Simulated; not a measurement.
# NaPtSe2Br8, a composed functional: a self-consistent calculation at fixed positions

Program: an electronic-structure code (development build), plane waves with its own PAW datasets. The cell is a known structure type with other elements put in, then strained and with its atoms displaced. It was generated, and needn't be a real material.

## Input

Lengths are in Å, energies in eV and positions fractional. Keys for the starting density, mixing and convergence are left out.

```yaml
crystal:
  lattice:
    - [5.230905, 3.484496, 0.080346]
    - [5.287103, -3.569762, 0.071262]
    - [0.25834, -0.01517, -9.499169]
  atoms:
    - { symbol: Na, position: [0.996713, 3.5e-05, 0.500876] }
    - { symbol: Pt, position: [0.999608, 0.996732, 0.996242] }
    - { symbol: Se, position: [0.370681, 0.365663, 0.777817] }
    - { symbol: Se, position: [0.631228, 0.634766, 0.218] }
    - { symbol: Br, position: [0.233217, 0.235653, 0.951757] }
    - { symbol: Br, position: [0.766061, 0.763956, 0.044448] }
    - { symbol: Br, position: [0.285388, 0.285193, 0.577762] }
    - { symbol: Br, position: [0.718659, 0.713018, 0.425058] }
    - { symbol: Br, position: [0.725538, 0.240779, 0.793896] }
    - { symbol: Br, position: [0.763858, 0.275736, 0.207764] }
    - { symbol: Br, position: [0.273327, 0.759867, 0.200371] }
    - { symbol: Br, position: [0.234469, 0.732008, 0.79548] }
kpoints:
  mp_grid: { grid: [3, 3, 2], shift: [0.0, 0.0, 0.5] }
magnetization:
  spin_polarized: false
scf:
  occupations: { method: gaussian, width: 0.1233 }
  lower_state_search: "off"
hamiltonian:
  pseudopotentials: { kind: paw }
  xc: { exchange: { rpbe: 0.27, pbe: 0.73 }, correlation: pbesol }
basis:
  ecutwfc: 420
```

## Result

- Free energy: -47307.2591 eV per cell, -3942.2716 eV per atom (its zero depends on the PAW datasets)
- Energy extrapolated to zero smearing: -47307.2516 eV per cell
- Valence electrons: 115
- k-points at the start of the run: 9
- Spin: not polarised

Electrons near each atom are the smooth valence density's integral over a sphere (radii in Å: Na 1.40, Pt 1.40, Se 1.40, Br 1.40). The spheres may overlap, only waves up to 11 Å⁻¹ are summed, and the values aren't ionic charges.

| Atom | Electrons |
|---|---|
| Na 1 | 8.11 |
| Pt 2 | 17.10 |
| Se 3 | 16.17 |
| Se 4 | 16.13 |
| Br 5 | 6.42 |
| Br 6 | 6.44 |
| Br 7 | 6.37 |
| Br 8 | 6.31 |
| Br 9 | 6.46 |
| Br 10 | 6.37 |
| Br 11 | 6.43 |
| Br 12 | 6.35 |

Long-wave Fourier components of the smooth valence density, as its integral over the cell times exp(-iG·r), in electrons:

| h k l | d, Å | Re | Im |
|---|---|---|---|
| 0 0 1 | 9.502 | 22.3 | 0.81 |
| 0 1 0 | 5.902 | 2.54 | 0.42 |
| 1 0 0 | 5.815 | 2.54 | 0.35 |
| 1 1 0 | 5.259 | 20.8 | 0.37 |
| 0 1 1 | 5.035 | 33.9 | 1.40 |
| 0 1 -1 | 4.992 | -20.6 | 0.25 |
| 1 0 1 | 4.970 | 33.3 | 0.00 |
| 1 0 -1 | 4.950 | -20.4 | -0.37 |
| 0 0 2 | 4.751 | -5.11 | -0.06 |
| 1 1 1 | 4.626 | -20.7 | 0.20 |
| 1 1 -1 | 4.576 | 41.2 | -0.75 |
| 0 1 2 | 3.718 | 39.8 | 1.80 |
| 1 0 2 | 3.688 | 39.5 | 1.34 |
| 0 1 -2 | 3.684 | 30.0 | -0.13 |

This state isn't known to be the ground state.
